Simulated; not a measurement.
# CsF3N, RPBE: a self-consistent calculation at fixed positions

Program: an electronic-structure code (development build), plane waves with its own PAW datasets. The cell is a known structure type with other elements put in, at an estimated volume. It was generated, and needn't be a real material.

## Input

Lengths are in Å, energies in eV and positions fractional. Keys for the starting density, mixing and convergence are left out.

```yaml
crystal:
  lattice:
    - [4.465231, 0.0, 0.0]
    - [0.0, 4.465231, 0.0]
    - [0.0, 0.0, 4.465231]
  atoms:
    - { symbol: Cs, position: [0.5, 0.5, 0.5] }
    - { symbol: F, position: [0.5, 0.0, 0.0] }
    - { symbol: F, position: [0.0, 0.5, 0.0] }
    - { symbol: F, position: [0.0, 0.0, 0.5] }
    - { symbol: "N", position: [0.0, 0.0, 0.0] }
kpoints:
  mp_grid: { grid: [4, 4, 4], shift: [0.5, 0.5, 0.5] }
magnetization:
  spin_polarized: false
scf:
  occupations: { method: cold, width: 0.107 }
  lower_state_search: "off"
hamiltonian:
  pseudopotentials: { kind: paw }
  xc: rpbe
basis:
  ecutwfc: 420
```

## Result

- Free energy: -8490.3460 eV per cell, -1698.0692 eV per atom (its zero depends on the PAW datasets)
- Energy extrapolated to zero smearing: -8490.3381 eV per cell
- Valence electrons: 35
- k-points at the start of the run: 4
- Spin: not polarised

Electrons near each atom are the smooth valence density's integral over a sphere (radii in Å: Cs 1.40, F 0.96, N 1.02). The spheres may overlap, only waves up to 11 Å⁻¹ are summed, and the values aren't ionic charges.

| Atom | Electrons |
|---|---|
| Cs 1 | 6.73 |
| F 2 | 6.49 |
| F 3 | 6.49 |
| F 4 | 6.49 |
| N 5 | 3.87 |

Long-wave Fourier components of the smooth valence density, as its integral over the cell times exp(-iG·r), in electrons:

| h k l | d, Å | Re | Im |
|---|---|---|---|
| 0 0 1 | 4.465 | 4.83 | 0.00 |
| 0 1 0 | 4.465 | 4.83 | 0.00 |
| 1 0 0 | 4.465 | 4.83 | 0.00 |
| 0 1 1 | 3.157 | 0.84 | 0.00 |
| 0 1 -1 | 3.157 | 0.84 | 0.00 |
| 1 0 1 | 3.157 | 0.84 | 0.00 |
| 1 0 -1 | 3.157 | 0.84 | 0.00 |
| 1 1 0 | 3.157 | 0.84 | 0.00 |
| 1 -1 0 | 3.157 | 0.84 | 0.00 |
| 1 1 1 | 2.578 | -14.3 | 0.00 |
| 1 1 -1 | 2.578 | -14.3 | 0.00 |
| 1 -1 1 | 2.578 | -14.3 | 0.00 |
| 1 -1 -1 | 2.578 | -14.3 | 0.00 |
| 0 0 2 | 2.233 | 16.5 | 0.00 |

This state isn't known to be the ground state.
